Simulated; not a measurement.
# Ba2Tb2F12, PBE: a self-consistent calculation at fixed positions

Program: an electronic-structure code (development build), plane waves with its own PAW datasets. The cell matches entry 2006096 of the Crystallography Open Database, at 0.979 times its volume per atom.

## Input

Lengths are in Å, energies in eV and positions fractional. Keys for the starting density, mixing and convergence are left out.

```yaml
crystal:
  lattice:
    - [3.852876, 5.715521, 0.0]
    - [3.852876, -5.715521, 0.0]
    - [0.0, 0.0, -5.484081]
  atoms:
    - { symbol: Ba, position: [0.25, 0.75, 0.55642] }
    - { symbol: Ba, position: [0.75, 0.25, 0.44358] }
    - { symbol: Tb, position: [0.25, 0.25, 0.0] }
    - { symbol: Tb, position: [0.75, 0.75, 0.0] }
    - { symbol: F, position: [0.43, 0.57, 0.8443] }
    - { symbol: F, position: [0.07, 0.93, 0.8443] }
    - { symbol: F, position: [0.57, 0.43, 0.1557] }
    - { symbol: F, position: [0.93, 0.07, 0.1557] }
    - { symbol: F, position: [0.6779, 0.9341, 0.7459] }
    - { symbol: F, position: [0.8221, 0.5659, 0.7459] }
    - { symbol: F, position: [0.9341, 0.6779, 0.2541] }
    - { symbol: F, position: [0.5659, 0.8221, 0.2541] }
    - { symbol: F, position: [0.3221, 0.0659, 0.2541] }
    - { symbol: F, position: [0.1779, 0.4341, 0.2541] }
    - { symbol: F, position: [0.0659, 0.3221, 0.7459] }
    - { symbol: F, position: [0.4341, 0.1779, 0.7459] }
kpoints:
  mp_grid: { grid: [3, 3, 4], shift: [0.5, 0.5, 0.0] }
magnetization:
  spin_polarized: false
scf:
  occupations: { method: fermi_dirac }
  lower_state_search: "off"
hamiltonian:
  pseudopotentials: { kind: paw }
  xc: pbe
basis:
  ecutwfc: 420
```

## Result

- Free energy: -41497.6251 eV per cell, -2593.6016 eV per atom (its zero depends on the PAW datasets)
- Energy extrapolated to zero smearing: -41496.8412 eV per cell
- Valence electrons: 142
- k-points at the start of the run: 12
- Spin: not polarised

Electrons near each atom are the smooth valence density's integral over a sphere (radii in Å: Ba 1.40, Tb 1.40, F 0.96). The spheres may overlap, only waves up to 11 Å⁻¹ are summed, and the values aren't ionic charges.

| Atom | Electrons |
|---|---|
| Ba 1 | 7.36 |
| Ba 2 | 7.36 |
| Tb 3 | 17.22 |
| Tb 4 | 17.22 |
| F 5 | 6.73 |
| F 6 | 6.73 |
| F 7 | 6.73 |
| F 8 | 6.73 |
| F 9 | 6.71 |
| F 10 | 6.71 |
| F 11 | 6.71 |
| F 12 | 6.71 |
| F 13 | 6.71 |
| F 14 | 6.71 |
| F 15 | 6.71 |
| F 16 | 6.71 |

Long-wave Fourier components of the smooth valence density, as its integral over the cell times exp(-iG·r), in electrons:

| h k l | d, Å | Re | Im |
|---|---|---|---|
| 1 -1 0 | 5.715 | 32.6 | 0.00 |
| 0 0 1 | 5.484 | 31.9 | 0.00 |
| 0 1 1 | 4.162 | -0.18 | 0.00 |
| 0 1 -1 | 4.162 | 0.18 | 0.00 |
| 1 0 1 | 4.162 | 0.18 | 0.00 |
| 1 0 -1 | 4.162 | -0.18 | 0.00 |
| 1 -1 1 | 3.957 | 45.7 | 0.00 |
| 1 -1 -1 | 3.957 | 45.7 | 0.00 |
| 1 1 0 | 3.853 | -29.7 | 0.00 |
| 0 2 0 | 3.195 | -15.9 | 0.00 |
| 2 0 0 | 3.195 | -15.9 | 0.00 |
| 1 1 1 | 3.153 | -17.4 | 0.00 |
| 1 1 -1 | 3.153 | -17.4 | 0.00 |
| 1 -2 1 | 2.899 | 5.21 | 0.00 |

This state isn't known to be the ground state.
